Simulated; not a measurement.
# NaS, PBE: a self-consistent calculation at fixed positions

Program: an electronic-structure code (development build), plane waves with its own PAW datasets. The cell is a known structure type with other elements put in, at an estimated volume. It was generated, and needn't be a real material.

## Input

Lengths are in Å, energies in eV and positions fractional. Keys for the starting density, mixing and convergence are left out.

```yaml
crystal:
  lattice:
    - [0.0, 2.765862, 2.765862]
    - [2.765862, 0.0, 2.765862]
    - [2.765862, 2.765862, 0.0]
  atoms:
    - { symbol: Na, position: [0.0, 0.0, 0.0] }
    - { symbol: S, position: [0.25, 0.25, 0.25] }
kpoints:
  mp_grid: { grid: [6, 6, 6], shift: [0.0, 0.0, 0.0] }
magnetization:
  spin_polarized: false
scf:
  occupations: { method: fermi_dirac }
  lower_state_search: "off"
hamiltonian:
  pseudopotentials: { kind: paw }
  xc: pbe
basis:
  ecutwfc: 420
```

## Result

- Free energy: -2387.9777 eV per cell, -1193.9888 eV per atom (its zero depends on the PAW datasets)
- Energy extrapolated to zero smearing: -2387.9171 eV per cell
- Valence electrons: 15
- k-points at the start of the run: 16
- Spin: not polarised

Electrons near each atom are the smooth valence density's integral over a sphere (radii in Å: Na 1.40, S 1.32). The spheres may overlap, only waves up to 11 Å⁻¹ are summed, and the values aren't ionic charges.

| Atom | Electrons |
|---|---|
| Na 1 | 8.79 |
| S 2 | 5.19 |

Long-wave Fourier components of the smooth valence density, as its integral over the cell times exp(-iG·r), in electrons:

| h k l | d, Å | Re | Im |
|---|---|---|---|
| 0 0 1 | 3.194 | 6.81 | -2.93 |
| 0 1 0 | 3.194 | 6.81 | -2.93 |
| 1 0 0 | 3.194 | 6.81 | -2.93 |
| 1 1 1 | 3.194 | 6.81 | 2.93 |
| 0 1 1 | 2.766 | 4.21 | 0.00 |
| 1 0 1 | 2.766 | 4.21 | 0.00 |
| 1 1 0 | 2.766 | 4.21 | 0.00 |
| 0 1 -1 | 1.956 | 5.95 | 0.00 |
| 1 0 -1 | 1.956 | 5.95 | 0.00 |
| 1 1 2 | 1.956 | 5.95 | 0.00 |
| 1 2 1 | 1.956 | 5.95 | 0.00 |
| 1 -1 0 | 1.956 | 5.95 | 0.00 |
| 2 1 1 | 1.956 | 5.95 | 0.00 |
| 0 1 2 | 1.668 | 4.52 | 0.21 |

This state isn't known to be the ground state.
